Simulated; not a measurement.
# Tb3Mn3SiGa2, PBE: a self-consistent calculation at fixed positions

Program: an electronic-structure code (development build), plane waves with its own PAW datasets. The cell is a slab in vacuum. It was generated, and needn't be a real material.

## Input

Lengths are in Å, energies in eV and positions fractional. Keys for the starting density, mixing and convergence are left out.

```yaml
crystal:
  lattice:
    - [6.977876, 0.0, 0.0]
    - [3.491178, 6.116998, 0.0]
    - [0.0, 0.0, 19.53775945]
  atoms:
    - { symbol: Tb, position: [0.615727, 0.009704, 0.435055], spin: 6.0 }
    - { symbol: Tb, position: [0.015312, 0.393475, 0.44265162], spin: -6.0 }
    - { symbol: Tb, position: [0.418508, 0.570736, 0.44571882], spin: -6.0 }
    - { symbol: Mn, position: [0.295887, 0.015436, 0.55074417], spin: -4.5 }
    - { symbol: Mn, position: [0.048969, 0.679441, 0.54811651], spin: 4.5 }
    - { symbol: Mn, position: [0.79075, 0.25631, 0.5610792], spin: 4.5 }
    - { symbol: Si, position: [0.986995, 0.02771, 0.43639869] }
    - { symbol: Ga, position: [0.725, 0.605708, 0.564945] }
    - { symbol: Ga, position: [0.370262, 0.328743, 0.52739626] }
kpoints:
  mp_grid: { grid: [3, 3, 1], shift: [0.0, 0.5, 0.0] }
magnetization:
  spin_polarized: true
scf:
  occupations: { method: fermi_dirac }
hamiltonian:
  pseudopotentials: { kind: paw }
  xc: pbe
efield:
  axis: 3
  dipole_correction: true
basis:
  ecutwfc: 420
```

## Result

- Free energy: -49722.8019 eV per cell, -5524.7558 eV per atom (its zero depends on the PAW datasets)
- Energy extrapolated to zero smearing: -49722.3880 eV per cell
- Valence electrons: 132
- k-points at the start of the run: 5
- Spin: collinear
- Total spin moment of the cell: about -2.2 μB

Electrons near each atom are the smooth valence density's integral over a sphere (radii in Å: Tb 1.40, Mn 1.40, Si 1.40, Ga 1.40). The spheres may overlap, only waves up to 11 Å⁻¹ are summed, and the values aren't ionic charges. The spin moments are the program's own, from other spheres that don't overlap.

| Atom | Electrons | Spin moment, μB |
|---|---|---|
| Tb 1 | 16.82 | 5.77 |
| Tb 2 | 16.84 | -5.80 |
| Tb 3 | 16.84 | -5.71 |
| Mn 4 | 13.88 | -3.86 |
| Mn 5 | 14.06 | 3.58 |
| Mn 6 | 14.05 | 3.47 |
| Si 7 | 3.21 | 0.01 |
| Ga 8 | 12.08 | -0.07 |
| Ga 9 | 12.46 | -0.02 |

Long-wave Fourier components of the smooth valence density, as its integral over the cell times exp(-iG·r), in electrons:

| h k l | d, Å | Re | Im |
|---|---|---|---|
| 0 0 1 | 19.538 | -122 | 0.20 |
| 0 0 2 | 9.769 | 96.2 | -1.41 |
| 0 0 3 | 6.513 | -60.0 | 3.93 |
| 0 1 0 | 6.117 | -16.1 | -10.5 |
| 1 1 0 | 6.062 | -9.25 | 1.42 |
| 1 0 0 | 6.060 | -4.57 | 0.61 |
| 0 1 1 | 5.838 | 14.3 | 9.24 |
| 0 1 -1 | 5.838 | 16.5 | 10.6 |
| 1 1 1 | 5.790 | 13.9 | 0.42 |
| 1 1 -1 | 5.790 | 3.43 | -4.37 |
| 1 0 1 | 5.788 | 2.81 | 4.98 |
| 1 0 -1 | 5.788 | 6.01 | -3.63 |
| 0 1 2 | 5.184 | -11.6 | -7.74 |
| 0 1 -2 | 5.184 | -15.2 | -9.15 |

A later search on this cell and these settings reached a state 4.5 meV per atom lower, so the state above isn't the ground state. An open f shell has many self-consistent states, and a run often ends in a higher one.
